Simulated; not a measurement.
# Cs2YBr6Na, r2SCAN: a self-consistent calculation at fixed positions

Program: an electronic-structure code (development build), plane waves with its own PAW datasets. The cell is a known structure type with other elements put in, at an estimated volume. It was generated, and needn't be a real material.

## Input

Lengths are in Å, energies in eV and positions fractional. Keys for the starting density, mixing and convergence are left out.

```yaml
crystal:
  lattice:
    - [0.0, 5.540479, 5.540479]
    - [5.540479, 0.0, 5.540479]
    - [5.540479, 5.540479, 0.0]
  atoms:
    - { symbol: Cs, position: [0.25, 0.25, 0.25] }
    - { symbol: Cs, position: [0.75, 0.75, 0.75] }
    - { symbol: "Y", position: [0.0, 0.0, 0.0] }
    - { symbol: Br, position: [0.7561, 0.2439, 0.2439] }
    - { symbol: Br, position: [0.2439, 0.7561, 0.2439] }
    - { symbol: Br, position: [0.2439, 0.7561, 0.7561] }
    - { symbol: Br, position: [0.7561, 0.2439, 0.7561] }
    - { symbol: Br, position: [0.2439, 0.2439, 0.7561] }
    - { symbol: Br, position: [0.7561, 0.7561, 0.2439] }
    - { symbol: Na, position: [0.5, 0.5, 0.5] }
kpoints:
  mp_grid: { grid: [3, 3, 3], shift: [0.0, 0.0, 0.0] }
magnetization:
  spin_polarized: false
scf:
  occupations: { method: fermi_dirac }
  lower_state_search: "off"
hamiltonian:
  pseudopotentials: { kind: paw }
  xc: r2scan
basis:
  ecutwfc: 500
```

## Result

- Free energy: -33498.2697 eV per cell, -3349.8270 eV per atom (its zero depends on the PAW datasets)
- Energy extrapolated to zero smearing: -33498.2697 eV per cell
- Valence electrons: 80
- k-points at the start of the run: 4
- Spin: not polarised

Electrons near each atom are the smooth valence density's integral over a sphere (radii in Å: Cs 1.40, Y 1.40, Br 1.40, Na 1.40). The spheres may overlap, only waves up to 11 Å⁻¹ are summed, and the values aren't ionic charges.

| Atom | Electrons |
|---|---|
| Cs 1 | 6.67 |
| Cs 2 | 6.67 |
| Y 3 | 8.88 |
| Br 4 | 6.17 |
| Br 5 | 6.17 |
| Br 6 | 6.17 |
| Br 7 | 6.17 |
| Br 8 | 6.17 |
| Br 9 | 6.17 |
| Na 10 | 8.29 |

Long-wave Fourier components of the smooth valence density, as its integral over the cell times exp(-iG·r), in electrons:

| h k l | d, Å | Re | Im |
|---|---|---|---|
| 0 0 1 | 6.398 | 2.06 | 0.00 |
| 0 1 0 | 6.398 | 2.06 | 0.00 |
| 1 0 0 | 6.398 | 2.06 | 0.00 |
| 1 1 1 | 6.398 | 2.06 | 0.00 |
| 0 1 1 | 5.540 | 14.8 | 0.00 |
| 1 0 1 | 5.540 | 14.8 | 0.00 |
| 1 1 0 | 5.540 | 14.8 | 0.00 |
| 0 1 -1 | 3.918 | 14.5 | 0.00 |
| 1 0 -1 | 3.918 | 14.5 | 0.00 |
| 1 1 2 | 3.918 | 14.5 | 0.00 |
| 1 2 1 | 3.918 | 14.5 | 0.00 |
| 1 -1 0 | 3.918 | 14.5 | 0.00 |
| 2 1 1 | 3.918 | 14.5 | 0.00 |
| 0 1 2 | 3.341 | -1.38 | 0.00 |

This state isn't known to be the ground state.
